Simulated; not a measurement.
# Ho2Ni4, a composed functional: a self-consistent calculation at fixed positions

Program: an electronic-structure code (development build), plane waves with its own PAW datasets. The cell is a known structure type with other elements put in, at an estimated volume. It was generated, and needn't be a real material.

## Input

Lengths are in Å, energies in eV and positions fractional. Keys for the starting density, mixing and convergence are left out.

```yaml
crystal:
  lattice:
    - [-2.09327174, 3.30619622, 3.55562811]
    - [4.1865445, 0.0, 0.0]
    - [2.09327174, 3.30619622, -3.55562811]
  atoms:
    - { symbol: Ho, position: [0.794, 0.544, 0.706] }
    - { symbol: Ho, position: [0.206, 0.456, 0.294] }
    - { symbol: Ni, position: [0.218, 0.162, 0.894] }
    - { symbol: Ni, position: [0.606, 0.162, 0.282] }
    - { symbol: Ni, position: [0.782, 0.838, 0.106] }
    - { symbol: Ni, position: [0.394, 0.838, 0.718] }
kpoints:
  mp_grid: { grid: [4, 5, 4], shift: [0.5, 0.5, 0.5] }
magnetization:
  spin_polarized: false
scf:
  occupations: { method: fermi_dirac }
  lower_state_search: standard
hamiltonian:
  pseudopotentials: { kind: paw }
  xc: { exchange: r2scan, correlation: pbe }
basis:
  ecutwfc: 500
```

## Result

- Free energy: -46031.6726 eV per cell, -7671.9454 eV per atom (its zero depends on the PAW datasets)
- Energy extrapolated to zero smearing: -46031.2406 eV per cell
- Valence electrons: 114
- k-points at the start of the run: 26
- Spin: not polarised

Electrons near each atom are the smooth valence density's integral over a sphere (radii in Å: Ho 1.40, Ni 1.38). The spheres may overlap, only waves up to 11 Å⁻¹ are summed, and the values aren't ionic charges.

| Atom | Electrons |
|---|---|
| Ho 1 | 18.93 |
| Ho 2 | 18.93 |
| Ni 3 | 17.70 |
| Ni 4 | 17.70 |
| Ni 5 | 17.70 |
| Ni 6 | 17.70 |

Long-wave Fourier components of the smooth valence density, as its integral over the cell times exp(-iG·r), in electrons:

| h k l | d, Å | Re | Im |
|---|---|---|---|
| 0 0 1 | 4.842 | 9.43 | 0.00 |
| 1 0 0 | 4.842 | -9.43 | 0.00 |
| 0 1 0 | 3.608 | 1.92 | 0.00 |
| 1 -1 -1 | 3.608 | 1.92 | 0.00 |
| 1 0 -1 | 3.556 | -0.75 | 0.00 |
| 1 0 1 | 3.306 | 14.8 | 0.00 |
| 0 1 -1 | 2.508 | 27.5 | 0.00 |
| 1 1 0 | 2.508 | -27.5 | 0.00 |
| 2 -1 -1 | 2.508 | -27.5 | 0.00 |
| 1 -1 -2 | 2.508 | 27.5 | 0.00 |
| 0 1 2 | 2.438 | 41.5 | 0.00 |
| 1 1 1 | 2.438 | 41.5 | 0.00 |
| 1 -1 1 | 2.438 | 41.5 | 0.00 |
| 2 -1 0 | 2.438 | 41.5 | 0.00 |

This state isn't known to be the ground state.
